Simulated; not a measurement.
# As4Yb3Mn4, r2SCAN: a self-consistent calculation at fixed positions

Program: an electronic-structure code (development build), plane waves with its own PAW datasets. The system is an isolated atom, molecule or cluster in a periodic box.

## Input

Lengths are in Å, energies in eV and positions fractional. Keys for the starting density, mixing and convergence are left out.

```yaml
crystal:
  lattice:
    - [15.250968, 0.0, 0.0]
    - [0.0, 16.653705, 0.0]
    - [0.0, 0.0, 14.09566]
  atoms:
    - { symbol: As, position: [0.460889928, 0.520254001, 0.488599925] }
    - { symbol: Yb, position: [0.421819938, 0.686023889, 0.430404471] }
    - { symbol: Mn, position: [0.521400386, 0.394024858, 0.576698906] }
    - { symbol: As, position: [0.494342833, 0.27238875, 0.485379934] }
    - { symbol: Mn, position: [0.297442217, 0.508270622, 0.456266243] }
    - { symbol: Mn, position: [0.535923482, 0.529615962, 0.321821176] }
    - { symbol: Yb, position: [0.402080963, 0.558252864, 0.678178824] }
    - { symbol: Mn, position: [0.429131029, 0.397755501, 0.393526701] }
    - { symbol: Yb, position: [0.634643849, 0.582050173, 0.551280633] }
    - { symbol: As, position: [0.351377903, 0.72761125, 0.621175932] }
    - { symbol: As, position: [0.702557783, 0.533495189, 0.35612784] }
kpoints:
  mp_grid: { grid: [1, 1, 1], shift: [0.0, 0.0, 0.0] }
magnetization:
  spin_polarized: false
scf:
  occupations: { method: fermi_dirac, width: 0.0458 }
  lower_state_search: standard
hamiltonian:
  pseudopotentials: { kind: paw }
  xc: r2scan
basis:
  ecutwfc: 500
```

## Result

- Free energy: -76467.8740 eV per cell, -6951.6249 eV per atom (its zero depends on the PAW datasets)
- Energy extrapolated to zero smearing: -76467.8024 eV per cell
- Valence electrons: 192
- k-points at the start of the run: 1
- Spin: not polarised

Electrons near each atom are the smooth valence density's integral over a sphere (radii in Å: As 1.40, Yb 1.40, Mn 1.40). The spheres may overlap, only waves up to 11 Å⁻¹ are summed, and the values aren't ionic charges.

| Atom | Electrons |
|---|---|
| As 1 | 14.22 |
| Yb 2 | 21.94 |
| Mn 3 | 14.01 |
| As 4 | 13.81 |
| Mn 5 | 13.90 |
| Mn 6 | 13.94 |
| Yb 7 | 21.94 |
| Mn 8 | 14.02 |
| Yb 9 | 21.94 |
| As 10 | 13.75 |
| As 11 | 13.74 |

Long-wave Fourier components of the smooth valence density, as its integral over the cell times exp(-iG·r), in electrons:

| h k l | d, Å | Re | Im |
|---|---|---|---|
| 0 1 0 | 16.654 | -138 | 32.0 |
| 1 0 0 | 15.251 | -144 | -24.0 |
| 0 0 1 | 14.096 | -148 | -4.79 |
| 1 1 0 | 11.247 | 113 | -8.63 |
| 1 -1 0 | 11.247 | 87.5 | 23.0 |
| 0 1 1 | 10.759 | 92.9 | -12.3 |
| 0 1 -1 | 10.759 | 112 | -28.5 |
| 1 0 1 | 10.351 | 127 | 20.2 |
| 1 0 -1 | 10.351 | 96.1 | 16.7 |
| 1 1 1 | 8.792 | -88.2 | 11.4 |
| 1 1 -1 | 8.792 | -76.1 | -6.47 |
| 1 -1 1 | 8.792 | -82.5 | -27.1 |
| 1 -1 -1 | 8.792 | -49.2 | -1.13 |
| 0 2 0 | 8.327 | 46.5 | -39.0 |

This state isn't known to be the ground state.
